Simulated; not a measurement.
# Pd3YbB, a composed functional: a self-consistent calculation at fixed positions

Program: an electronic-structure code (development build), plane waves with its own PAW datasets. The cell is strained, with displaced atoms. It was generated, and needn't be a real material.

## Input

Lengths are in Å, energies in eV and positions fractional. Keys for the starting density, mixing and convergence are left out.

```yaml
crystal:
  lattice:
    - [4.074429, -0.030932, -6.0e-05]
    - [-0.030932, 4.164468, -0.012075]
    - [-6.0e-05, -0.012075, 4.012078]
  atoms:
    - { symbol: Pd, position: [0.056473, 0.493748, 0.463207] }
    - { symbol: Pd, position: [0.485326, 0.078025, 0.553051] }
    - { symbol: Pd, position: [0.487837, 0.517485, 0.022666] }
    - { symbol: Yb, position: [0.957684, 0.94677, 0.024637] }
    - { symbol: B, position: [0.572236, 0.51344, 0.51036] }
kpoints:
  mp_grid: { grid: [5, 4, 5], shift: [0.0, 0.0, 0.5] }
magnetization:
  spin_polarized: false
scf:
  occupations: { method: fermi_dirac }
  lower_state_search: "off"
hamiltonian:
  pseudopotentials: { kind: paw }
  xc: { exchange: { rpw86: 0.46, b88: 0.54 }, correlation: pbesol }
basis:
  ecutwfc: 420
```

## Result

- Free energy: -35052.4258 eV per cell, -7010.4852 eV per atom (its zero depends on the PAW datasets)
- Energy extrapolated to zero smearing: -35052.3356 eV per cell
- Valence electrons: 81
- k-points at the start of the run: 51
- Spin: not polarised

Electrons near each atom are the smooth valence density's integral over a sphere (radii in Å: Pd 1.40, Yb 1.40, B 1.15). The spheres may overlap, only waves up to 11 Å⁻¹ are summed, and the values aren't ionic charges.

| Atom | Electrons |
|---|---|
| Pd 1 | 17.92 |
| Pd 2 | 17.87 |
| Pd 3 | 17.91 |
| Yb 4 | 22.35 |
| B 5 | 3.77 |

Long-wave Fourier components of the smooth valence density, as its integral over the cell times exp(-iG·r), in electrons:

| h k l | d, Å | Re | Im |
|---|---|---|---|
| 0 1 0 | 4.164 | 0.42 | 0.80 |
| 1 0 0 | 4.074 | 1.84 | -1.34 |
| 0 0 1 | 4.012 | 3.87 | -3.43 |
| 1 -1 0 | 2.934 | 8.53 | -1.45 |
| 0 1 -1 | 2.898 | 4.12 | 6.82 |
| 1 1 0 | 2.890 | 4.48 | 15.9 |
| 0 1 1 | 2.881 | 9.38 | 16.8 |
| 1 0 -1 | 2.859 | 5.69 | 14.4 |
| 1 0 1 | 2.858 | 5.54 | 0.55 |
| 1 -1 1 | 2.373 | 40.2 | -1.48 |
| 1 -1 -1 | 2.364 | 34.9 | 6.42 |
| 1 1 -1 | 2.350 | 35.4 | 5.46 |
| 1 1 1 | 2.341 | 36.6 | -2.10 |
| 0 2 0 | 2.082 | 30.1 | -0.08 |

This state isn't known to be the ground state.
